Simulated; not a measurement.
# Pb4Cr2O10, revPBE: a self-consistent calculation at fixed positions

Program: an electronic-structure code (development build), plane waves with its own PAW datasets. The cell matches entry 8103050 of the Crystallography Open Database, at 1.045 times its volume per atom.

## Input

Lengths are in Å, energies in eV and positions fractional. Keys for the starting density, mixing and convergence are left out.

```yaml
crystal:
  lattice:
    - [7.13452282, 2.89353274, 0.0]
    - [7.13452282, -2.89353274, 0.0]
    - [3.09712258, 0.0, -6.5850078]
  atoms:
    - { symbol: Pb, position: [0.02039, 0.02039, 0.73307] }
    - { symbol: Pb, position: [0.97961, 0.97961, 0.26693] }
    - { symbol: Pb, position: [0.35691, 0.35691, 0.11279] }
    - { symbol: Pb, position: [0.64309, 0.64309, 0.88721] }
    - { symbol: Cr, position: [0.32999, 0.32999, 0.6595] }
    - { symbol: Cr, position: [0.67001, 0.67001, 0.3405] }
    - { symbol: O, position: [0.4074, 0.4074, 0.4072] }
    - { symbol: O, position: [0.5926, 0.5926, 0.5928] }
    - { symbol: O, position: [0.2043, 0.2043, 0.7042] }
    - { symbol: O, position: [0.7957, 0.7957, 0.2958] }
    - { symbol: O, position: [0.5842, 0.1192, 0.7728] }
    - { symbol: O, position: [0.8808, 0.4158, 0.2272] }
    - { symbol: O, position: [0.4158, 0.8808, 0.2272] }
    - { symbol: O, position: [0.1192, 0.5842, 0.7728] }
    - { symbol: O, position: [0.2474, 0.7526, 0.0] }
    - { symbol: O, position: [0.7526, 0.2474, 0.0] }
kpoints:
  mp_grid: { grid: [4, 4, 3], shift: [0.5, 0.5, 0.0] }
magnetization:
  spin_polarized: false
scf:
  occupations: { method: cold, width: 0.0154 }
  lower_state_search: "off"
hamiltonian:
  pseudopotentials: { kind: paw }
  xc: revpbe
basis:
  ecutwfc: 420
```

## Result

- Free energy: -60119.0532 eV per cell, -3757.4408 eV per atom (its zero depends on the PAW datasets)
- Energy extrapolated to zero smearing: -60119.0532 eV per cell
- Valence electrons: 144
- k-points at the start of the run: 16
- Spin: not polarised

Electrons near each atom are the smooth valence density's integral over a sphere (radii in Å: Pb 1.40, Cr 1.40, O 0.95). The spheres may overlap, only waves up to 11 Å⁻¹ are summed, and the values aren't ionic charges.

| Atom | Electrons |
|---|---|
| Pb 1 | 11.83 |
| Pb 2 | 11.83 |
| Pb 3 | 11.81 |
| Pb 4 | 11.81 |
| Cr 5 | 16.32 |
| Cr 6 | 16.32 |
| O 7 | 5.65 |
| O 8 | 5.65 |
| O 9 | 5.65 |
| O 10 | 5.65 |
| O 11 | 5.64 |
| O 12 | 5.64 |
| O 13 | 5.64 |
| O 14 | 5.64 |
| O 15 | 5.63 |
| O 16 | 5.63 |

Long-wave Fourier components of the smooth valence density, as its integral over the cell times exp(-iG·r), in electrons:

| h k l | d, Å | Re | Im |
|---|---|---|---|
| 0 0 1 | 6.585 | 3.99 | 0.00 |
| 1 1 0 | 6.456 | 3.99 | 0.00 |
| 1 1 1 | 6.082 | 3.27 | 0.00 |
| 0 1 0 | 5.281 | -10.6 | 0.00 |
| 1 0 0 | 5.281 | -10.6 | 0.00 |
| 0 1 1 | 4.522 | 17.8 | 0.00 |
| 1 0 1 | 4.522 | 17.8 | 0.00 |
| 1 1 -1 | 3.861 | 16.8 | 0.00 |
| 0 1 -1 | 3.809 | -15.4 | 0.00 |
| 1 0 -1 | 3.809 | -15.4 | 0.00 |
| 1 1 2 | 3.623 | 26.5 | 0.00 |
| 1 2 1 | 3.607 | -9.71 | 0.00 |
| 2 1 1 | 3.607 | -9.71 | 0.00 |
| 2 2 1 | 3.558 | 28.3 | 0.00 |

This state isn't known to be the ground state.
